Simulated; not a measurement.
# Ni8W2, r2SCAN: a self-consistent calculation at fixed positions

Program: an electronic-structure code (development build), plane waves with its own PAW datasets. The cell is a slab in vacuum. It was generated, and needn't be a real material.

## Input

Lengths are in Å, energies in eV and positions fractional. Keys for the starting density, mixing and convergence are left out.

```yaml
crystal:
  lattice:
    - [4.556928, 0.0, 0.0]
    - [-1.499287, 3.299941, 0.0]
    - [0.0, 0.0, 16.560675]
  atoms:
    - { symbol: Ni, position: [0.616075, 0.815155, 0.177973] }
    - { symbol: Ni, position: [0.608739, 0.312122, 0.426723] }
    - { symbol: Ni, position: [0.800812, 0.408693, 0.075414] }
    - { symbol: Ni, position: [0.851299, 0.881142, 0.3179] }
    - { symbol: Ni, position: [0.421662, 0.702096, 0.022778] }
    - { symbol: Ni, position: [0.414113, 0.162675, 0.292455] }
    - { symbol: Ni, position: [0.228363, 0.052251, 0.122238] }
    - { symbol: Ni, position: [0.268004, 0.611778, 0.383697] }
    - { symbol: W, position: [0.011854, 0.470239, 0.22428] }
    - { symbol: W, position: [0.047214, 0.039777, 0.48384] }
kpoints:
  mp_grid: { grid: [4, 6, 1], shift: [0.0, 0.5, 0.0] }
magnetization:
  spin_polarized: false
scf:
  occupations: { method: cold, width: 0.2213 }
  lower_state_search: "off"
hamiltonian:
  pseudopotentials: { kind: paw }
  xc: r2scan
basis:
  ecutwfc: 500
```

## Result

- Free energy: -67547.7952 eV per cell, -6754.7795 eV per atom (its zero depends on the PAW datasets)
- Energy extrapolated to zero smearing: -67547.8335 eV per cell
- Valence electrons: 172
- k-points at the start of the run: 12
- Spin: not polarised

Electrons near each atom are the smooth valence density's integral over a sphere (radii in Å: Ni 1.38, W 1.40). The spheres may overlap, only waves up to 11 Å⁻¹ are summed, and the values aren't ionic charges.

| Atom | Electrons |
|---|---|
| Ni 1 | 17.87 |
| Ni 2 | 17.73 |
| Ni 3 | 17.52 |
| Ni 4 | 17.91 |
| Ni 5 | 17.23 |
| Ni 6 | 17.89 |
| Ni 7 | 17.68 |
| Ni 8 | 17.83 |
| W 9 | 12.38 |
| W 10 | 12.01 |

Long-wave Fourier components of the smooth valence density, as the integral over the cell of the density times exp(-iG·r), in electrons:

| h k l | d, Å | Re | Im |
|---|---|---|---|
| 0 0 1 | 16.561 | 1.41 | -107 |
| 0 0 2 | 8.280 | 3.06 | 1.53 |
| 0 0 3 | 5.520 | 8.21 | -38.7 |
| 1 0 0 | 4.149 | -17.0 | -2.25 |
| 0 0 4 | 4.140 | -8.10 | -9.80 |
| 1 0 1 | 4.024 | -7.28 | 10.6 |
| 1 0 -1 | 4.024 | -9.20 | -7.35 |
| 1 0 2 | 3.709 | -0.08 | -9.19 |
| 1 0 -2 | 3.709 | -10.1 | 0.73 |
| 1 -1 0 | 3.343 | -0.96 | -5.95 |
| 1 0 3 | 3.317 | -15.3 | 2.23 |
| 1 0 -3 | 3.317 | -9.04 | -13.6 |
| 0 0 5 | 3.312 | -4.72 | -10.3 |
| 0 1 0 | 3.300 | 4.41 | 4.38 |

This state isn't known to be the ground state. Spin polarisation was switched off, and a magnetic state may lie much lower.
